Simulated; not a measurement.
# Li3MgMn2O9, a composed functional: a self-consistent calculation at fixed positions

Program: an electronic-structure code (development build), plane waves with its own PAW datasets. The cell is a known structure type with other elements put in, at an estimated volume. It was generated, and needn't be a real material.

## Input

Lengths are in Å, energies in eV and positions fractional. Keys for the starting density, mixing and convergence are left out.

```yaml
crystal:
  lattice:
    - [4.98858294, 0.0, 0.0]
    - [-2.49429197, 4.32024229, 0.0]
    - [0.0, 0.0, 6.12198971]
  atoms:
    - { symbol: Li, position: [0.33333, 0.66667, 0.66814] }
    - { symbol: Li, position: [0.66667, 0.33333, 0.33186] }
    - { symbol: Li, position: [0.0, 0.0, 0.0] }
    - { symbol: Mg, position: [0.0, 0.0, 0.5] }
    - { symbol: Mn, position: [0.33333, 0.66667, 0.17921] }
    - { symbol: Mn, position: [0.66667, 0.33333, 0.82079] }
    - { symbol: O, position: [0.5, 0.0, 0.0] }
    - { symbol: O, position: [0.0, 0.5, 0.0] }
    - { symbol: O, position: [0.5, 0.5, 0.0] }
    - { symbol: O, position: [0.17061, 0.34122, 0.3257] }
    - { symbol: O, position: [0.65878, 0.82939, 0.3257] }
    - { symbol: O, position: [0.17061, 0.82939, 0.3257] }
    - { symbol: O, position: [0.34122, 0.17061, 0.6743] }
    - { symbol: O, position: [0.82939, 0.65878, 0.6743] }
    - { symbol: O, position: [0.82939, 0.17061, 0.6743] }
kpoints:
  mp_grid: { grid: [4, 4, 3], shift: [0.0, 0.0, 0.5] }
magnetization:
  spin_polarized: false
scf:
  occupations: { method: gaussian, width: 0.0513 }
  lower_state_search: "off"
hamiltonian:
  pseudopotentials: { kind: paw }
  xc: { exchange: r2scan, correlation: pbe }
basis:
  ecutwfc: 500
```

## Result

- Free energy: -15462.4578 eV per cell, -1030.8305 eV per atom (its zero depends on the PAW datasets)
- Energy extrapolated to zero smearing: -15462.4528 eV per cell
- Valence electrons: 103
- k-points at the start of the run: 9
- Spin: not polarised

Electrons near each atom are the smooth valence density's integral over a sphere (radii in Å: Li 1.40, Mg 1.40, Mn 1.40, O 0.95). The spheres may overlap, only waves up to 11 Å⁻¹ are summed, and the values aren't ionic charges.

| Atom | Electrons |
|---|---|
| Li 1 | 2.53 |
| Li 2 | 2.53 |
| Li 3 | 2.54 |
| Mg 4 | 12.04 |
| Mn 5 | 18.28 |
| Mn 6 | 18.28 |
| O 7 | 5.77 |
| O 8 | 5.77 |
| O 9 | 5.77 |
| O 10 | 5.81 |
| O 11 | 5.81 |
| O 12 | 5.81 |
| O 13 | 5.81 |
| O 14 | 5.81 |
| O 15 | 5.81 |

Long-wave Fourier components of the smooth valence density, as its integral over the cell times exp(-iG·r), in electrons:

| h k l | d, Å | Re | Im |
|---|---|---|---|
| 0 0 1 | 6.122 | 3.96 | 0.00 |
| 1 0 0 | 4.320 | -4.70 | 0.00 |
| 0 1 0 | 4.320 | -4.70 | 0.00 |
| 1 -1 0 | 4.320 | -4.70 | 0.00 |
| 1 0 1 | 3.530 | -38.5 | 0.00 |
| 1 0 -1 | 3.530 | 6.05 | 0.00 |
| 0 1 1 | 3.530 | 6.05 | 0.00 |
| 0 1 -1 | 3.530 | -38.5 | 0.00 |
| 1 -1 1 | 3.530 | 6.05 | 0.00 |
| 1 -1 -1 | 3.530 | -38.5 | 0.00 |
| 0 0 2 | 3.061 | -7.97 | 0.00 |
| 0 1 2 | 2.498 | 17.4 | 0.00 |
| 0 1 -2 | 2.498 | 0.34 | 0.00 |
| 1 0 2 | 2.498 | 0.34 | 0.00 |

This state isn't known to be the ground state.
